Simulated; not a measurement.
# Cu2Si2HoPr, a composed functional: a self-consistent calculation at fixed positions

Program: an electronic-structure code (development build), plane waves with its own PAW datasets. The cell is a crystal's, with a point defect. It was generated, and needn't be a real material.

## Input

Lengths are in Å, energies in eV and positions fractional. Keys for the starting density, mixing and convergence are left out.

```yaml
crystal:
  lattice:
    - [4.016439, -0.015126, -0.080332]
    - [-2.021319, 3.73634, 0.048089]
    - [-0.142819, 0.016264, 7.369604]
  atoms:
    - { symbol: Cu, position: [0.363701, 0.677397, 0.254133] }
    - { symbol: Cu, position: [0.692887, 0.341877, 0.753368] }
    - { symbol: Si, position: [0.336222, 0.64007, 0.745374] }
    - { symbol: Si, position: [0.669493, 0.314594, 0.227552] }
    - { symbol: Ho, position: [0.966241, 0.019195, 0.990008] }
    - { symbol: Pr, position: [0.978744, 0.044113, 0.503918] }
kpoints:
  mp_grid: { grid: [5, 5, 3], shift: [0.0, 0.5, 0.0] }
magnetization:
  spin_polarized: false
scf:
  occupations: { method: gaussian, width: 0.0728 }
  lower_state_search: "off"
hamiltonian:
  pseudopotentials: { kind: paw }
  xc:
    exchange: { pbe: { weight: 1.0, kappa: 0.864, mu: 0.1169 } }
    correlation: pbe
basis:
  ecutwfc: 420
```

## Result

- Free energy: -32407.4146 eV per cell, -5401.2358 eV per atom (its zero depends on the PAW datasets)
- Energy extrapolated to zero smearing: -32407.3336 eV per cell
- Valence electrons: 80
- k-points at the start of the run: 38
- Spin: not polarised

Electrons near each atom are the smooth valence density's integral over a sphere (radii in Å: Cu 1.40, Si 1.40, Ho 1.40, Pr 1.40). The spheres may overlap, only waves up to 11 Å⁻¹ are summed, and the values aren't ionic charges.

| Atom | Electrons |
|---|---|
| Cu 1 | 18.74 |
| Cu 2 | 18.87 |
| Si 3 | 3.57 |
| Si 4 | 3.44 |
| Ho 5 | 19.06 |
| Pr 6 | 10.51 |

Long-wave Fourier components of the smooth valence density, as its integral over the cell times exp(-iG·r), in electrons:

| h k l | d, Å | Re | Im |
|---|---|---|---|
| 0 0 1 | 7.365 | 8.37 | 1.51 |
| 0 1 0 | 3.729 | 4.83 | -3.23 |
| 0 0 2 | 3.683 | -12.5 | 2.45 |
| 1 -1 0 | 3.545 | 3.66 | 9.84 |
| 1 0 0 | 3.524 | 4.18 | 6.96 |
| 0 1 1 | 3.332 | 32.3 | -1.77 |
| 0 1 -1 | 3.321 | -15.9 | 0.07 |
| 1 -1 -1 | 3.241 | -15.6 | 3.05 |
| 1 0 -1 | 3.220 | 31.2 | -2.57 |
| 1 -1 1 | 3.150 | 30.8 | -0.29 |
| 1 0 1 | 3.139 | -15.3 | 8.42 |
| 0 1 2 | 2.626 | 30.2 | -2.58 |
| 0 1 -2 | 2.615 | 30.4 | -4.17 |
| 1 -1 -2 | 2.602 | 29.9 | 3.21 |

This state isn't known to be the ground state.
